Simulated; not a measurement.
# Fe4As4, PBEsol: a self-consistent calculation at fixed positions

Program: an electronic-structure code (development build), plane waves with its own PAW datasets. The cell matches entry 9008931 of the Crystallography Open Database, at 0.981 times its volume per atom.

## Input

Lengths are in Å, energies in eV and positions fractional. Keys for the starting density, mixing and convergence are left out.

```yaml
crystal:
  lattice:
    - [5.989527, 0.0, 0.0]
    - [0.0, 5.404286, 0.0]
    - [0.0, 0.0, 3.351472]
  atoms:
    - { symbol: Fe, position: [0.19, 0.01, 0.25] }
    - { symbol: Fe, position: [0.81, 0.99, 0.75] }
    - { symbol: Fe, position: [0.69, 0.49, 0.75] }
    - { symbol: Fe, position: [0.31, 0.51, 0.25] }
    - { symbol: As, position: [0.58, 0.2, 0.25] }
    - { symbol: As, position: [0.42, 0.8, 0.75] }
    - { symbol: As, position: [0.08, 0.3, 0.75] }
    - { symbol: As, position: [0.92, 0.7, 0.25] }
kpoints:
  mp_grid: { grid: [3, 4, 5], shift: [0.0, 0.0, 0.0] }
magnetization:
  spin_polarized: false
scf:
  occupations: { method: gaussian, width: 0.0216 }
  lower_state_search: "off"
hamiltonian:
  pseudopotentials: { kind: paw }
  xc: pbesol
basis:
  ecutwfc: 420
```

## Result

- Free energy: -37049.4037 eV per cell, -4631.1755 eV per atom (its zero depends on the PAW datasets)
- Energy extrapolated to zero smearing: -37049.4011 eV per cell
- Valence electrons: 124
- k-points at the start of the run: 18
- Spin: not polarised

Electrons near each atom are the smooth valence density's integral over a sphere (radii in Å: Fe 1.40, As 1.40). The spheres may overlap, only waves up to 11 Å⁻¹ are summed, and the values aren't ionic charges.

| Atom | Electrons |
|---|---|
| Fe 1 | 16.15 |
| Fe 2 | 16.15 |
| Fe 3 | 16.15 |
| Fe 4 | 16.15 |
| As 5 | 14.43 |
| As 6 | 14.43 |
| As 7 | 14.43 |
| As 8 | 14.43 |

Long-wave Fourier components of the smooth valence density, as its integral over the cell times exp(-iG·r), in electrons:

| h k l | d, Å | Re | Im |
|---|---|---|---|
| 1 1 0 | 4.012 | 6.64 | 0.00 |
| 1 -1 0 | 4.012 | 6.64 | 0.00 |
| 2 0 0 | 2.995 | -12.0 | 0.00 |
| 1 0 1 | 2.925 | -23.1 | 0.00 |
| 1 0 -1 | 2.925 | 23.1 | 0.00 |
| 0 2 0 | 2.702 | 12.5 | 0.00 |
| 2 1 0 | 2.619 | -31.0 | 0.00 |
| 2 -1 0 | 2.619 | 31.0 | 0.00 |
| 1 1 1 | 2.572 | 28.9 | 0.00 |
| 1 1 -1 | 2.572 | -28.9 | 0.00 |
| 1 -1 1 | 2.572 | -28.9 | 0.00 |
| 1 -1 -1 | 2.572 | 28.9 | 0.00 |
| 1 2 0 | 2.463 | 5.12 | 0.00 |
| 1 -2 0 | 2.463 | -5.12 | 0.00 |

This state isn't known to be the ground state.
